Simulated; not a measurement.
# Mg4Li4N4, r2SCAN: a self-consistent calculation at fixed positions

Program: an electronic-structure code (development build), plane waves with its own PAW datasets. The cell matches entry 1526992 of the Crystallography Open Database, at 0.988 times its volume per atom.

## Input

Lengths are in Å, energies in eV and positions fractional. Keys for the starting density, mixing and convergence are left out.

```yaml
crystal:
  lattice:
    - [7.1294224, 0.0, 0.0]
    - [0.0, 3.49261625, 0.0]
    - [0.0, 0.0, 4.99380256]
  atoms:
    - { symbol: Mg, position: [0.1442, 0.25, 0.0203] }
    - { symbol: Mg, position: [0.3558, 0.75, 0.5203] }
    - { symbol: Mg, position: [0.6442, 0.25, 0.4797] }
    - { symbol: Mg, position: [0.8558, 0.75, 0.9797] }
    - { symbol: Li, position: [0.0948, 0.25, 0.5281] }
    - { symbol: Li, position: [0.4052, 0.75, 0.0281] }
    - { symbol: Li, position: [0.5948, 0.25, 0.9719] }
    - { symbol: Li, position: [0.9052, 0.75, 0.4719] }
    - { symbol: "N", position: [0.3792, 0.25, 0.269] }
    - { symbol: "N", position: [0.1208, 0.75, 0.769] }
    - { symbol: "N", position: [0.8792, 0.25, 0.231] }
    - { symbol: "N", position: [0.6208, 0.75, 0.731] }
kpoints:
  mp_grid: { grid: [3, 5, 4], shift: [0.0, 0.0, 0.5] }
magnetization:
  spin_polarized: false
scf:
  occupations: { method: fermi_dirac }
  lower_state_search: "off"
hamiltonian:
  pseudopotentials: { kind: paw }
  xc: r2scan
basis:
  ecutwfc: 500
```

## Result

- Free energy: -10074.7291 eV per cell, -839.5608 eV per atom (its zero depends on the PAW datasets)
- Energy extrapolated to zero smearing: -10074.7291 eV per cell
- Valence electrons: 72
- k-points at the start of the run: 12
- Spin: not polarised

Electrons near each atom are the smooth valence density's integral over a sphere (radii in Å: Mg 1.40, Li 1.40, N 1.02). The spheres may overlap, only waves up to 11 Å⁻¹ are summed, and the values aren't ionic charges.

| Atom | Electrons |
|---|---|
| Mg 1 | 9.56 |
| Mg 2 | 9.56 |
| Mg 3 | 9.56 |
| Mg 4 | 9.56 |
| Li 5 | 3.38 |
| Li 6 | 3.38 |
| Li 7 | 3.38 |
| Li 8 | 3.38 |
| N 9 | 4.90 |
| N 10 | 4.90 |
| N 11 | 4.90 |
| N 12 | 4.90 |

Long-wave Fourier components of the smooth valence density, as its integral over the cell times exp(-iG·r), in electrons:

| h k l | d, Å | Re | Im |
|---|---|---|---|
| 1 0 1 | 4.090 | 13.9 | 0.00 |
| 1 0 -1 | 4.090 | 13.9 | 0.00 |
| 2 0 0 | 3.565 | -3.35 | 0.00 |
| 2 0 1 | 2.901 | 11.8 | 0.00 |
| 2 0 -1 | 2.901 | -11.8 | 0.00 |
| 0 1 1 | 2.862 | -16.0 | 0.00 |
| 0 1 -1 | 2.862 | 16.0 | 0.00 |
| 1 1 1 | 2.656 | -16.1 | 0.00 |
| 1 1 -1 | 2.656 | -16.1 | 0.00 |
| 1 -1 1 | 2.656 | 16.1 | 0.00 |
| 1 -1 -1 | 2.656 | 16.1 | 0.00 |
| 0 0 2 | 2.497 | 20.4 | 0.00 |
| 2 1 0 | 2.495 | -20.1 | 0.00 |
| 2 -1 0 | 2.495 | 20.1 | 0.00 |

This state isn't known to be the ground state.
